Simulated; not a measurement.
# Mg4Li4N4, PBE: a self-consistent calculation at fixed positions

Program: an electronic-structure code (development build), plane waves with its own PAW datasets. The cell is a slab in vacuum. It was generated, and needn't be a real material.

## Input

Lengths are in Å, energies in eV and positions fractional. Keys for the starting density, mixing and convergence are left out.

```yaml
crystal:
  lattice:
    - [8.034316, 0.0, 0.0]
    - [-0.008553, 5.197341, 0.0]
    - [0.0, 0.0, 12.819658]
  atoms:
    - { symbol: Mg, position: [0.916086, 0.04022, 0.097192] }
    - { symbol: Mg, position: [0.654621, 0.528466, 0.02353] }
    - { symbol: Mg, position: [0.527221, 0.492694, 0.21476] }
    - { symbol: Mg, position: [0.257839, 0.001779, 0.136131] }
    - { symbol: Li, position: [0.959848, 0.527739, 0.074059] }
    - { symbol: Li, position: [0.621785, 0.048794, 0.037532] }
    - { symbol: Li, position: [0.570556, 0.9907, 0.197832] }
    - { symbol: Li, position: [0.210723, 0.484474, 0.150923] }
    - { symbol: "N", position: [0.740567, 0.299593, 0.14631] }
    - { symbol: "N", position: [0.041626, 0.802815, 0.20561] }
    - { symbol: "N", position: [0.151838, 0.227785, 0.025455] }
    - { symbol: "N", position: [0.453521, 0.723141, 0.087647] }
kpoints:
  mp_grid: { grid: [3, 4, 1], shift: [0.0, 0.5, 0.0] }
magnetization:
  spin_polarized: false
scf:
  occupations: { method: fermi_dirac, width: 0.0377 }
  lower_state_search: "off"
hamiltonian:
  pseudopotentials: { kind: paw }
  xc: pbe
basis:
  ecutwfc: 420
```

## Result

- Free energy: -10044.1043 eV per cell, -837.0087 eV per atom (its zero depends on the PAW datasets)
- Energy extrapolated to zero smearing: -10044.0680 eV per cell
- Valence electrons: 72
- k-points at the start of the run: 6
- Spin: not polarised

Electrons near each atom are the smooth valence density's integral over a sphere (radii in Å: Mg 1.40, Li 1.40, N 1.02). The spheres may overlap, only waves up to 11 Å⁻¹ are summed, and the values aren't ionic charges.

| Atom | Electrons |
|---|---|
| Mg 1 | 9.29 |
| Mg 2 | 9.22 |
| Mg 3 | 9.12 |
| Mg 4 | 9.27 |
| Li 5 | 2.86 |
| Li 6 | 2.94 |
| Li 7 | 2.91 |
| Li 8 | 2.91 |
| N 9 | 4.71 |
| N 10 | 4.48 |
| N 11 | 4.50 |
| N 12 | 4.67 |

Long-wave Fourier components of the smooth valence density, as its integral over the cell times exp(-iG·r), in electrons:

| h k l | d, Å | Re | Im |
|---|---|---|---|
| 0 0 1 | 12.820 | 47.5 | -42.9 |
| 1 0 0 | 8.034 | -4.95 | 3.67 |
| 1 0 1 | 6.808 | -1.45 | 7.96 |
| 1 0 -1 | 6.808 | -0.50 | 0.19 |
| 0 0 2 | 6.410 | 4.64 | -44.0 |
| 0 1 0 | 5.197 | -0.17 | -1.57 |
| 1 0 2 | 5.011 | 3.26 | 4.83 |
| 1 0 -2 | 5.011 | 3.91 | 5.71 |
| 0 1 1 | 4.817 | 1.97 | -4.21 |
| 0 1 -1 | 4.817 | 0.39 | -1.42 |
| 1 -1 0 | 4.367 | 12.3 | -6.15 |
| 1 1 0 | 4.361 | 18.2 | -14.1 |
| 0 0 3 | 4.273 | -12.5 | -17.8 |
| 1 -1 1 | 4.134 | 2.59 | -6.76 |

This state isn't known to be the ground state.
